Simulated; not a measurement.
# Mg2F4O10, a composed functional: a self-consistent calculation at fixed positions

Program: an electronic-structure code (development build), plane waves with its own PAW datasets. The cell is a known structure type with other elements put in, then strained and with its atoms displaced. It was generated, and needn't be a real material.

## Input

Lengths are in Å, energies in eV and positions fractional. Keys for the starting density, mixing and convergence are left out.

```yaml
crystal:
  lattice:
    - [3.533714, 5.006827, 0.032165]
    - [3.539712, -5.011079, -0.014335]
    - [2.591875, -0.023115, -4.645623]
  atoms:
    - { symbol: Mg, position: [0.589263, 0.412454, 0.761287] }
    - { symbol: Mg, position: [0.412401, 0.585035, 0.257509] }
    - { symbol: F, position: [0.281779, 0.996529, 0.388443] }
    - { symbol: F, position: [0.990229, 0.721328, 0.119478] }
    - { symbol: F, position: [0.715706, 0.992628, 0.615764] }
    - { symbol: F, position: [0.001072, 0.285131, 0.880302] }
    - { symbol: O, position: [0.471232, 0.919427, 0.277466] }
    - { symbol: O, position: [0.076445, 0.523968, 0.222961] }
    - { symbol: O, position: [0.524098, 0.081409, 0.727339] }
    - { symbol: O, position: [0.919567, 0.479912, 0.76885] }
    - { symbol: O, position: [0.400423, 0.270893, 0.186212] }
    - { symbol: O, position: [0.725961, 0.591285, 0.320735] }
    - { symbol: O, position: [0.592831, 0.725575, 0.816439] }
    - { symbol: O, position: [0.277063, 0.408011, 0.679364] }
    - { symbol: O, position: [0.086213, 0.908235, 0.246112] }
    - { symbol: O, position: [0.919073, 0.096093, 0.74234] }
kpoints:
  mp_grid: { grid: [4, 4, 4], shift: [0.5, 0.5, 0.5] }
magnetization:
  spin_polarized: false
scf:
  occupations: { method: gaussian, width: 0.023 }
  lower_state_search: "off"
hamiltonian:
  pseudopotentials: { kind: paw }
  xc: { exchange: { slater: 0.55, b88: 0.45 }, correlation: pbe }
basis:
  ecutwfc: 420
```

## Result

- Free energy: -12510.2363 eV per cell, -781.8898 eV per atom (its zero depends on the PAW datasets)
- Energy extrapolated to zero smearing: -12510.2345 eV per cell
- Valence electrons: 108
- k-points at the start of the run: 32
- Spin: not polarised

Electrons near each atom are the smooth valence density's integral over a sphere (radii in Å: Mg 1.40, F 0.96, O 0.95). The spheres may overlap, only waves up to 11 Å⁻¹ are summed, and the values aren't ionic charges.

| Atom | Electrons |
|---|---|
| Mg 1 | 10.00 |
| Mg 2 | 9.92 |
| F 3 | 6.74 |
| F 4 | 6.77 |
| F 5 | 6.72 |
| F 6 | 6.72 |
| O 7 | 5.53 |
| O 8 | 5.46 |
| O 9 | 5.45 |
| O 10 | 5.50 |
| O 11 | 5.57 |
| O 12 | 5.62 |
| O 13 | 5.60 |
| O 14 | 5.56 |
| O 15 | 5.48 |
| O 16 | 5.45 |

Long-wave Fourier components of the smooth valence density, as its integral over the cell times exp(-iG·r), in electrons:

| h k l | d, Å | Re | Im |
|---|---|---|---|
| 1 0 0 | 5.271 | -7.26 | 0.01 |
| 0 1 0 | 5.255 | -7.76 | 0.26 |
| 1 -1 0 | 5.009 | 2.25 | -0.58 |
| 0 0 1 | 4.652 | -0.72 | 0.16 |
| 0 1 1 | 4.550 | 13.4 | -0.69 |
| 1 0 1 | 4.523 | -13.3 | 0.39 |
| 1 1 1 | 3.464 | 0.75 | 0.17 |
| 1 -1 -1 | 3.425 | 15.5 | -0.68 |
| 1 -1 1 | 3.393 | -14.9 | -1.24 |
| 1 1 0 | 3.093 | -2.69 | -0.54 |
| 2 -1 0 | 2.943 | -9.97 | -0.26 |
| 1 0 -1 | 2.942 | 28.6 | 0.64 |
| 1 -2 0 | 2.934 | -11.2 | -0.24 |
| 0 1 -1 | 2.929 | -28.8 | -0.28 |

This state isn't known to be the ground state.
